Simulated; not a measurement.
# Pd2Au2Tl4, RPBE: a self-consistent calculation at fixed positions

Program: an electronic-structure code (development build), plane waves with its own PAW datasets. The cell is a known structure type with other elements put in, at an estimated volume. It was generated, and needn't be a real material.

## Input

Lengths are in Å, energies in eV and positions fractional. Keys for the starting density, mixing and convergence are left out.

```yaml
crystal:
  lattice:
    - [4.216566, 0.0, 0.0]
    - [2.108283, -5.086379, 0.0]
    - [0.0, 0.0, -7.663682]
  atoms:
    - { symbol: Pd, position: [0.28306, 0.43388, 0.75] }
    - { symbol: Pd, position: [0.71694, 0.56612, 0.25] }
    - { symbol: Au, position: [0.56698, 0.86604, 0.75] }
    - { symbol: Au, position: [0.43302, 0.13396, 0.25] }
    - { symbol: Tl, position: [0.14403, 0.71194, 0.44878] }
    - { symbol: Tl, position: [0.85597, 0.28806, 0.94878] }
    - { symbol: Tl, position: [0.85597, 0.28806, 0.55122] }
    - { symbol: Tl, position: [0.14403, 0.71194, 0.05122] }
kpoints:
  mp_grid: { grid: [5, 4, 3], shift: [0.0, 0.5, 0.0] }
magnetization:
  spin_polarized: false
scf:
  occupations: { method: fermi_dirac, width: 0.0147 }
  lower_state_search: "off"
hamiltonian:
  pseudopotentials: { kind: paw }
  xc: rpbe
basis:
  ecutwfc: 420
```

## Result

- Free energy: -86122.7955 eV per cell, -10765.3494 eV per atom (its zero depends on the PAW datasets)
- Energy extrapolated to zero smearing: -86122.7941 eV per cell
- Valence electrons: 126
- k-points at the start of the run: 20
- Spin: not polarised

Electrons near each atom are the smooth valence density's integral over a sphere (radii in Å: Pd 1.40, Au 1.40, Tl 1.40). The spheres may overlap, only waves up to 11 Å⁻¹ are summed, and the values aren't ionic charges.

| Atom | Electrons |
|---|---|
| Pd 1 | 17.46 |
| Pd 2 | 17.46 |
| Au 3 | 17.72 |
| Au 4 | 17.72 |
| Tl 5 | 11.41 |
| Tl 6 | 11.41 |
| Tl 7 | 11.41 |
| Tl 8 | 11.41 |

Long-wave Fourier components of the smooth valence density, as its integral over the cell times exp(-iG·r), in electrons:

| h k l | d, Å | Re | Im |
|---|---|---|---|
| 0 1 0 | 5.086 | -16.4 | 0.00 |
| 0 1 1 | 4.238 | 0.84 | 0.00 |
| 0 1 -1 | 4.238 | -0.84 | 0.00 |
| 1 0 0 | 3.895 | -10.0 | 0.00 |
| 1 1 0 | 3.895 | -10.0 | 0.00 |
| 0 0 2 | 3.832 | -27.9 | 0.00 |
| 1 0 1 | 3.472 | 6.68 | 0.00 |
| 1 0 -1 | 3.472 | -6.68 | 0.00 |
| 1 1 1 | 3.472 | -6.68 | 0.00 |
| 1 1 -1 | 3.472 | 6.68 | 0.00 |
| 0 1 2 | 3.061 | 0.46 | 0.00 |
| 0 1 -2 | 3.061 | 0.46 | 0.00 |
| 1 0 2 | 2.732 | 36.2 | 0.00 |
| 1 0 -2 | 2.732 | 36.2 | 0.00 |

This state isn't known to be the ground state.
